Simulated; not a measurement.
# MnGeIr, a composed functional: a self-consistent calculation at fixed positions

Program: an electronic-structure code (development build), plane waves with its own PAW datasets. The cell is a known structure type with other elements put in, at an estimated volume. It was generated, and needn't be a real material.

## Input

Lengths are in Å, energies in eV and positions fractional. Keys for the starting density, mixing and convergence are left out.

```yaml
crystal:
  lattice:
    - [0.0, 2.890737, 2.890737]
    - [2.890737, 0.0, 2.890737]
    - [2.890737, 2.890737, 0.0]
  atoms:
    - { symbol: Mn, position: [0.0, 0.0, 0.0], spin: 4.5 }
    - { symbol: Ge, position: [0.25, 0.25, 0.25] }
    - { symbol: Ir, position: [0.5, 0.5, 0.5], spin: 1.0 }
kpoints:
  mp_grid: { grid: [3, 3, 3], shift: [0, 0, 0] }
magnetization:
  spin_polarized: true
scf:
  occupations: { method: fermi_dirac, width: 0.014 }
  lower_state_search: full
hamiltonian:
  pseudopotentials: { kind: paw }
  xc:
    exchange: pbe
    correlation: pbe
    exx: { coeff: 0.142, omega: 0.135 }
basis:
  ecutwfc: 420
```

## Result

- Free energy: -20130.0591 eV per cell, -6710.0197 eV per atom (its zero depends on the PAW datasets)
- Energy extrapolated to zero smearing: -20130.0591 eV per cell
- Valence electrons: 46
- Spin: collinear
- Total spin moment of the cell: about 3.5 μB

Electrons near each atom are the smooth valence density's integral over a sphere (radii in Å: Mn 1.40, Ge 1.40, Ir 1.40). The spheres may overlap, only waves up to 11 Å⁻¹ are summed, and the values aren't ionic charges. The spin moments are the program's own, from other spheres that don't overlap.

| Atom | Electrons | Spin moment, μB |
|---|---|---|
| Mn 1 | 14.32 | 3.70 |
| Ge 2 | 13.55 | -0.11 |
| Ir 3 | 16.07 | -0.08 |

Long-wave Fourier components of the smooth valence density, as the integral over the cell of the density times exp(-iG·r), in electrons:

| h k l | d, Å | Re | Im |
|---|---|---|---|
| 0 1 0 | 3.338 | -0.02 | -10.2 |
| 1 0 0 | 3.338 | -0.02 | -10.2 |
| 0 0 1 | 3.338 | -0.02 | -10.2 |
| 1 1 1 | 3.338 | -0.02 | 10.2 |
| 0 1 1 | 2.891 | 10.2 | 0.00 |
| 1 0 1 | 2.891 | 10.2 | 0.00 |
| 1 1 0 | 2.891 | 10.2 | 0.00 |
| 0 1 -1 | 2.044 | 21.0 | 0.00 |
| 1 0 -1 | 2.044 | 21.0 | 0.00 |
| 1 1 2 | 2.044 | 21.0 | 0.00 |
| 1 2 1 | 2.044 | 21.0 | 0.00 |
| 1 -1 0 | 2.044 | 21.0 | 0.00 |
| 2 1 1 | 2.044 | 21.0 | 0.00 |
| 0 2 1 | 1.743 | 2.21 | 6.41 |

This state isn't known to be the ground state.
